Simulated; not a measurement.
# W3Al6, r2SCAN: a self-consistent calculation at fixed positions

Program: an electronic-structure code (development build), plane waves with its own PAW datasets. The cell is strained, with displaced atoms. It was generated, and needn't be a real material.

## Input

Lengths are in Å, energies in eV and positions fractional. Keys for the starting density, mixing and convergence are left out.

```yaml
crystal:
  lattice:
    - [4.564094, 0.000751, 0.020824]
    - [-2.281396, 3.993731, -0.037165]
    - [0.029007, -0.04303, 6.511183]
  atoms:
    - { symbol: W, position: [0.561401, 0.580114, 0.154272] }
    - { symbol: W, position: [0.02581, 0.511242, 0.843501] }
    - { symbol: W, position: [0.472841, 0.988648, 0.504784] }
    - { symbol: Al, position: [0.838711, 0.176967, 0.159117] }
    - { symbol: Al, position: [0.667073, 0.799908, 0.828987] }
    - { symbol: Al, position: [0.853001, 0.660465, 0.525289] }
    - { symbol: Al, position: [0.14907, 0.826519, 0.196656] }
    - { symbol: Al, position: [0.353283, 0.18195, 0.816155] }
    - { symbol: Al, position: [0.116781, 0.286215, 0.513539] }
kpoints:
  mp_grid: { grid: [5, 5, 3], shift: [0.0, 0.5, 0.5] }
magnetization:
  spin_polarized: false
scf:
  occupations: { method: fermi_dirac }
  lower_state_search: "off"
hamiltonian:
  pseudopotentials: { kind: paw }
  xc: r2scan
basis:
  ecutwfc: 500
```

## Result

- Free energy: -34430.3127 eV per cell, -3825.5903 eV per atom (its zero depends on the PAW datasets)
- Energy extrapolated to zero smearing: -34430.2361 eV per cell
- Valence electrons: 60
- k-points at the start of the run: 38
- Spin: not polarised

Electrons near each atom are the smooth valence density's integral over a sphere (radii in Å: W 1.40, Al 1.40). The spheres may overlap, only waves up to 11 Å⁻¹ are summed, and the values aren't ionic charges.

| Atom | Electrons |
|---|---|
| W 1 | 12.90 |
| W 2 | 12.95 |
| W 3 | 12.96 |
| Al 4 | 2.92 |
| Al 5 | 3.16 |
| Al 6 | 3.07 |
| Al 7 | 3.05 |
| Al 8 | 2.95 |
| Al 9 | 2.89 |

Long-wave Fourier components of the smooth valence density, as its integral over the cell times exp(-iG·r), in electrons:

| h k l | d, Å | Re | Im |
|---|---|---|---|
| 0 0 1 | 6.511 | 0.93 | 1.03 |
| 0 1 0 | 3.994 | -7.38 | 6.01 |
| 1 0 0 | 3.963 | -7.17 | 0.78 |
| 1 -1 0 | 3.962 | -8.34 | 0.74 |
| 0 1 -1 | 3.425 | -19.2 | 3.08 |
| 1 -1 1 | 3.406 | 8.15 | -10.3 |
| 1 0 1 | 3.387 | 11.0 | 14.2 |
| 0 1 1 | 3.384 | -13.1 | 1.17 |
| 1 0 -1 | 3.384 | 3.62 | -8.79 |
| 1 -1 -1 | 3.363 | 7.54 | 14.4 |
| 0 0 2 | 3.255 | 1.68 | -0.95 |
| 0 1 -2 | 2.540 | 7.49 | 0.10 |
| 1 -1 2 | 2.533 | -5.40 | -11.2 |
| 1 0 2 | 2.517 | -2.82 | 8.99 |

This state isn't known to be the ground state.
